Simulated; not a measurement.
# HoNiSb, PBE: a self-consistent calculation at fixed positions

Program: an electronic-structure code (development build), plane waves with its own PAW datasets. The cell is strained, with displaced atoms. It was generated, and needn't be a real material.

## Input

Lengths are in Å, energies in eV and positions fractional. Keys for the starting density, mixing and convergence are left out.

```yaml
crystal:
  lattice:
    - [-0.049899, 2.91167, 3.044929]
    - [3.129179, -0.053421, 3.048451]
    - [3.277484, 3.063497, -0.201726]
  atoms:
    - { symbol: Ho, position: [0.5146, 0.528964, 0.436488] }
    - { symbol: Ni, position: [0.229725, 0.277154, 0.284123] }
    - { symbol: Sb, position: [0.966575, 0.987175, 0.043482] }
kpoints:
  mp_grid: { grid: [5, 5, 5], shift: [0.0, 0.0, 0.5] }
magnetization:
  spin_polarized: false
scf:
  occupations: { method: fermi_dirac, width: 0.0286 }
  lower_state_search: "off"
hamiltonian:
  pseudopotentials: { kind: paw }
  xc: pbe
basis:
  ecutwfc: 420
```

## Result

- Free energy: -23641.9766 eV per cell, -7880.6589 eV per atom (its zero depends on the PAW datasets)
- Energy extrapolated to zero smearing: -23641.9261 eV per cell
- Valence electrons: 54
- k-points at the start of the run: 63
- Spin: not polarised

Electrons near each atom are the smooth valence density's integral over a sphere (radii in Å: Ho 1.40, Ni 1.38, Sb 1.40). The spheres may overlap, only waves up to 11 Å⁻¹ are summed, and the values aren't ionic charges.

| Atom | Electrons |
|---|---|
| Ho 1 | 19.28 |
| Ni 2 | 17.94 |
| Sb 3 | 13.35 |

Long-wave Fourier components of the smooth valence density, as its integral over the cell times exp(-iG·r), in electrons:

| h k l | d, Å | Re | Im |
|---|---|---|---|
| 0 0 1 | 3.802 | -7.45 | -23.7 |
| 0 1 0 | 3.578 | -7.27 | -10.9 |
| 1 0 0 | 3.558 | -3.25 | -11.1 |
| 1 1 1 | 3.491 | -1.09 | 12.4 |
| 0 1 1 | 3.223 | 10.1 | 6.58 |
| 1 1 0 | 3.138 | 8.37 | -0.54 |
| 1 0 1 | 3.008 | 8.22 | 4.74 |
| 1 0 -1 | 2.320 | 26.9 | 1.94 |
| 0 1 -1 | 2.246 | 26.6 | -3.07 |
| 1 1 2 | 2.231 | 25.7 | -1.55 |
| 1 2 1 | 2.183 | 26.9 | -4.63 |
| 1 -1 0 | 2.168 | 27.2 | 5.03 |
| 2 1 1 | 2.104 | 26.7 | 0.29 |
| 0 1 2 | 1.989 | 3.43 | 0.51 |

This state isn't known to be the ground state.
